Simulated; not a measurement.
# TlSc3, PBE: a self-consistent calculation at fixed positions

Program: an electronic-structure code (development build), plane waves with its own PAW datasets. The cell is a known structure type with other elements put in, then strained and with its atoms displaced. It was generated, and needn't be a real material.

## Input

Lengths are in Å, energies in eV and positions fractional. Keys for the starting density, mixing and convergence are left out.

```yaml
crystal:
  lattice:
    - [4.774209, 0.066694, -0.044131]
    - [0.066694, 4.523246, 0.082661]
    - [-0.044131, 0.082661, 4.693673]
  atoms:
    - { symbol: Tl, position: [0.001751, 0.998654, 0.008237] }
    - { symbol: Sc, position: [0.011535, 0.5143, 0.497061] }
    - { symbol: Sc, position: [0.496914, 0.007361, 0.501246] }
    - { symbol: Sc, position: [0.501864, 0.482899, 0.966336] }
kpoints:
  mp_grid: { grid: [4, 4, 4], shift: [0.5, 0.5, 0.0] }
magnetization:
  spin_polarized: false
scf:
  occupations: { method: fermi_dirac }
  lower_state_search: "off"
hamiltonian:
  pseudopotentials: { kind: paw }
  xc: pbe
basis:
  ecutwfc: 420
```

## Result

- Free energy: -17852.2203 eV per cell, -4463.0551 eV per atom (its zero depends on the PAW datasets)
- Energy extrapolated to zero smearing: -17852.1037 eV per cell
- Valence electrons: 46
- k-points at the start of the run: 32
- Spin: not polarised

Electrons near each atom are the smooth valence density's integral over a sphere (radii in Å: Tl 1.40, Sc 1.40). The spheres may overlap, only waves up to 11 Å⁻¹ are summed, and the values aren't ionic charges.

| Atom | Electrons |
|---|---|
| Tl 1 | 11.39 |
| Sc 2 | 9.42 |
| Sc 3 | 9.43 |
| Sc 4 | 9.42 |

Long-wave Fourier components of the smooth valence density, as its integral over the cell times exp(-iG·r), in electrons:

| h k l | d, Å | Re | Im |
|---|---|---|---|
| 1 0 0 | 4.772 | 1.39 | -0.81 |
| 0 0 1 | 4.691 | 1.19 | 1.21 |
| 0 1 0 | 4.520 | 1.40 | -0.46 |
| 1 0 -1 | 3.378 | 1.20 | 2.68 |
| 1 1 0 | 3.330 | 1.01 | 1.93 |
| 0 1 1 | 3.315 | 1.29 | -2.59 |
| 1 0 1 | 3.313 | 1.11 | -1.39 |
| 1 -1 0 | 3.235 | 0.87 | -1.48 |
| 0 1 -1 | 3.197 | 0.86 | 0.69 |
| 1 1 1 | 2.733 | 23.1 | 0.38 |
| 1 -1 -1 | 2.713 | 22.9 | -1.25 |
| 1 1 -1 | 2.699 | 23.0 | -1.49 |
| 1 -1 1 | 2.615 | 22.3 | 0.62 |
| 2 0 0 | 2.386 | 20.2 | -0.75 |

This state isn't known to be the ground state.
